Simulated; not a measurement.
# Sb6Pb2TeMg, PBE: a self-consistent calculation at fixed positions

Program: an electronic-structure code (development build), plane waves with its own PAW datasets. The cell is a known structure type with other elements put in, at an estimated volume. It was generated, and needn't be a real material.

## Input

Lengths are in Å, energies in eV and positions fractional. Keys for the starting density, mixing and convergence are left out.

```yaml
crystal:
  lattice:
    - [0.0, 4.863565, 4.863565]
    - [4.863565, 0.0, 4.863565]
    - [4.863565, 4.863565, 0.0]
  atoms:
    - { symbol: Sb, position: [0.7392, 0.2608, 0.2608] }
    - { symbol: Sb, position: [0.2608, 0.7392, 0.2608] }
    - { symbol: Sb, position: [0.2608, 0.7392, 0.7392] }
    - { symbol: Sb, position: [0.7392, 0.2608, 0.7392] }
    - { symbol: Sb, position: [0.2608, 0.2608, 0.7392] }
    - { symbol: Sb, position: [0.7392, 0.7392, 0.2608] }
    - { symbol: Pb, position: [0.25, 0.25, 0.25] }
    - { symbol: Pb, position: [0.75, 0.75, 0.75] }
    - { symbol: Te, position: [0.5, 0.5, 0.5] }
    - { symbol: Mg, position: [0.0, 0.0, 0.0] }
kpoints:
  mp_grid: { grid: [3, 3, 3], shift: [0.0, 0.0, 0.0] }
magnetization:
  spin_polarized: false
scf:
  occupations: { method: fermi_dirac }
  lower_state_search: "off"
hamiltonian:
  pseudopotentials: { kind: paw }
  xc: pbe
basis:
  ecutwfc: 420
```

## Result

- Free energy: -71604.3728 eV per cell, -7160.4373 eV per atom (its zero depends on the PAW datasets)
- Energy extrapolated to zero smearing: -71604.2633 eV per cell
- Valence electrons: 144
- k-points at the start of the run: 4
- Spin: not polarised

Electrons near each atom are the smooth valence density's integral over a sphere (radii in Å: Sb 1.40, Pb 1.40, Te 1.40, Mg 1.40). The spheres may overlap, only waves up to 11 Å⁻¹ are summed, and the values aren't ionic charges.

| Atom | Electrons |
|---|---|
| Sb 1 | 13.49 |
| Sb 2 | 13.49 |
| Sb 3 | 13.49 |
| Sb 4 | 13.49 |
| Sb 5 | 13.49 |
| Sb 6 | 13.49 |
| Pb 7 | 11.92 |
| Pb 8 | 11.92 |
| Te 9 | 15.76 |
| Mg 10 | 9.74 |

Long-wave Fourier components of the smooth valence density, as its integral over the cell times exp(-iG·r), in electrons:

| h k l | d, Å | Re | Im |
|---|---|---|---|
| 0 0 1 | 5.616 | -9.63 | 0.00 |
| 0 1 0 | 5.616 | -9.63 | 0.00 |
| 1 0 0 | 5.616 | -9.63 | 0.00 |
| 1 1 1 | 5.616 | -9.63 | 0.00 |
| 0 1 1 | 4.864 | 23.8 | 0.00 |
| 1 0 1 | 4.864 | 23.8 | 0.00 |
| 1 1 0 | 4.864 | 23.8 | 0.00 |
| 0 1 -1 | 3.439 | 15.5 | 0.00 |
| 1 0 -1 | 3.439 | 15.5 | 0.00 |
| 1 1 2 | 3.439 | 15.5 | 0.00 |
| 1 2 1 | 3.439 | 15.5 | 0.00 |
| 1 -1 0 | 3.439 | 15.5 | 0.00 |
| 2 1 1 | 3.439 | 15.5 | 0.00 |
| 1 1 -1 | 2.933 | -1.02 | 0.00 |

This state isn't known to be the ground state.
